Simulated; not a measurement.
# Br8Pt4, PBE: a self-consistent calculation at fixed positions

Program: an electronic-structure code (development build), plane waves with its own PAW datasets. The cell is a crystal's, with a point defect. It was generated, and needn't be a real material.

## Input

Lengths are in Å, energies in eV and positions fractional. Keys for the starting density, mixing and convergence are left out.

```yaml
crystal:
  lattice:
    - [6.2508, -0.091909, -0.026]
    - [-0.118149, 8.313185, 0.001233]
    - [-1.524444, 0.022991, 6.326381]
  atoms:
    - { symbol: Br, position: [0.01681, 0.09005, 0.272539] }
    - { symbol: Br, position: [0.981734, 0.580299, 0.215984] }
    - { symbol: Br, position: [0.98343, 0.914239, 0.735962] }
    - { symbol: Br, position: [0.017197, 0.409923, 0.763036] }
    - { symbol: Br, position: [0.538518, 0.338503, 0.260935] }
    - { symbol: Br, position: [0.460881, 0.830959, 0.246979] }
    - { symbol: Pt, position: [0.463942, 0.675773, 0.710747] }
    - { symbol: Br, position: [0.5287, 0.165425, 0.759121] }
    - { symbol: Pt, position: [0.250682, 0.635981, 0.01316] }
    - { symbol: Br, position: [0.778235, 0.122364, 0.486962] }
    - { symbol: Pt, position: [0.771928, 0.36446, 0.017631] }
    - { symbol: Pt, position: [0.227838, 0.857107, 0.49835] }
kpoints:
  mp_grid: { grid: [3, 2, 3], shift: [0.0, 0.5, 0.5] }
magnetization:
  spin_polarized: false
scf:
  occupations: { method: fermi_dirac }
  lower_state_search: "off"
hamiltonian:
  pseudopotentials: { kind: paw }
  xc: pbe
basis:
  ecutwfc: 420
```

## Result

- Free energy: -72353.9269 eV per cell, -6029.4939 eV per atom (its zero depends on the PAW datasets)
- Energy extrapolated to zero smearing: -72353.8393 eV per cell
- Valence electrons: 128
- k-points at the start of the run: 9
- Spin: not polarised

Electrons near each atom are the smooth valence density's integral over a sphere (radii in Å: Br 1.40, Pt 1.40). The spheres may overlap, only waves up to 11 Å⁻¹ are summed, and the values aren't ionic charges.

| Atom | Electrons |
|---|---|
| Br 1 | 6.13 |
| Br 2 | 6.24 |
| Br 3 | 6.07 |
| Br 4 | 6.04 |
| Br 5 | 6.11 |
| Br 6 | 6.20 |
| Pt 7 | 16.87 |
| Br 8 | 6.02 |
| Pt 9 | 16.93 |
| Br 10 | 6.18 |
| Pt 11 | 17.00 |
| Pt 12 | 17.08 |

Long-wave Fourier components of the smooth valence density, as the integral over the cell of the density times exp(-iG·r), in electrons:

| h k l | d, Å | Re | Im |
|---|---|---|---|
| 0 1 0 | 8.310 | -12.0 | 18.2 |
| 0 0 1 | 6.320 | 6.71 | 6.39 |
| 1 0 0 | 6.069 | -4.34 | -12.9 |
| 0 1 1 | 5.031 | -41.4 | -12.8 |
| 0 1 -1 | 5.030 | -23.2 | -8.79 |
| 1 0 -1 | 5.015 | -0.29 | 20.0 |
| 1 -1 0 | 4.968 | -36.9 | 4.78 |
| 1 1 0 | 4.837 | 45.6 | -14.4 |
| 1 -1 -1 | 4.339 | -0.86 | -0.02 |
| 1 1 -1 | 4.250 | -3.44 | 3.06 |
| 0 2 0 | 4.155 | -13.0 | 2.09 |
| 1 0 1 | 3.934 | 5.38 | 1.01 |
| 1 -1 1 | 3.581 | -22.6 | 8.39 |
| 1 1 1 | 3.531 | 3.30 | 8.43 |

This state isn't known to be the ground state.
